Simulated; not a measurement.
# Cd6Lu2, PBE: a self-consistent calculation at fixed positions

Program: an electronic-structure code (development build), plane waves with its own PAW datasets. The cell matches entry 1524111 of the Crystallography Open Database, at 1.032 times its volume per atom.

## Input

Lengths are in Å, energies in eV and positions fractional. Keys for the starting density, mixing and convergence are left out.

```yaml
crystal:
  lattice:
    - [3.607992, 5.314462, 0.0]
    - [3.607992, -5.314462, 0.0]
    - [0.0, 0.0, -4.821774]
  atoms:
    - { symbol: Cd, position: [0.3079, 0.1179, 0.75] }
    - { symbol: Cd, position: [0.6921, 0.8821, 0.25] }
    - { symbol: Cd, position: [0.1179, 0.3079, 0.25] }
    - { symbol: Cd, position: [0.8821, 0.6921, 0.75] }
    - { symbol: Lu, position: [0.3679, 0.6321, 0.75] }
    - { symbol: Lu, position: [0.6321, 0.3679, 0.25] }
    - { symbol: Cd, position: [0.8249, 0.1751, 0.75] }
    - { symbol: Cd, position: [0.1751, 0.8249, 0.25] }
kpoints:
  mp_grid: { grid: [3, 3, 4], shift: [0.5, 0.5, 0.5] }
magnetization:
  spin_polarized: false
scf:
  occupations: { method: gaussian, width: 0.0169 }
  lower_state_search: "off"
hamiltonian:
  pseudopotentials: { kind: paw }
  xc: pbe
basis:
  ecutwfc: 420
```

## Result

- Free energy: -78993.2032 eV per cell, -9874.1504 eV per atom (its zero depends on the PAW datasets)
- Energy extrapolated to zero smearing: -78993.2015 eV per cell
- Valence electrons: 170
- k-points at the start of the run: 8
- Spin: not polarised

Electrons near each atom are the smooth valence density's integral over a sphere (radii in Å: Cd 1.40, Lu 1.40). The spheres may overlap, only waves up to 11 Å⁻¹ are summed, and the values aren't ionic charges.

| Atom | Electrons |
|---|---|
| Cd 1 | 18.80 |
| Cd 2 | 18.80 |
| Cd 3 | 18.80 |
| Cd 4 | 18.80 |
| Lu 5 | 22.77 |
| Lu 6 | 22.77 |
| Cd 7 | 18.79 |
| Cd 8 | 18.79 |

Long-wave Fourier components of the smooth valence density, as its integral over the cell times exp(-iG·r), in electrons:

| h k l | d, Å | Re | Im |
|---|---|---|---|
| 0 1 0 | 5.970 | -0.19 | 0.00 |
| 1 0 0 | 5.970 | -0.19 | 0.00 |
| 1 -1 0 | 5.314 | 1.25 | 0.00 |
| 0 1 1 | 3.751 | -8.93 | 0.00 |
| 0 1 -1 | 3.751 | 8.93 | 0.00 |
| 1 0 1 | 3.751 | 8.93 | 0.00 |
| 1 0 -1 | 3.751 | -8.93 | 0.00 |
| 1 1 0 | 3.608 | 14.1 | 0.00 |
| 1 -1 1 | 3.571 | -5.81 | 0.00 |
| 1 -1 -1 | 3.571 | 5.81 | 0.00 |
| 1 -2 0 | 3.180 | -2.40 | 0.00 |
| 2 -1 0 | 3.180 | -2.40 | 0.00 |
| 0 2 0 | 2.985 | -36.5 | 0.00 |
| 2 0 0 | 2.985 | -36.5 | 0.00 |

This state isn't known to be the ground state.
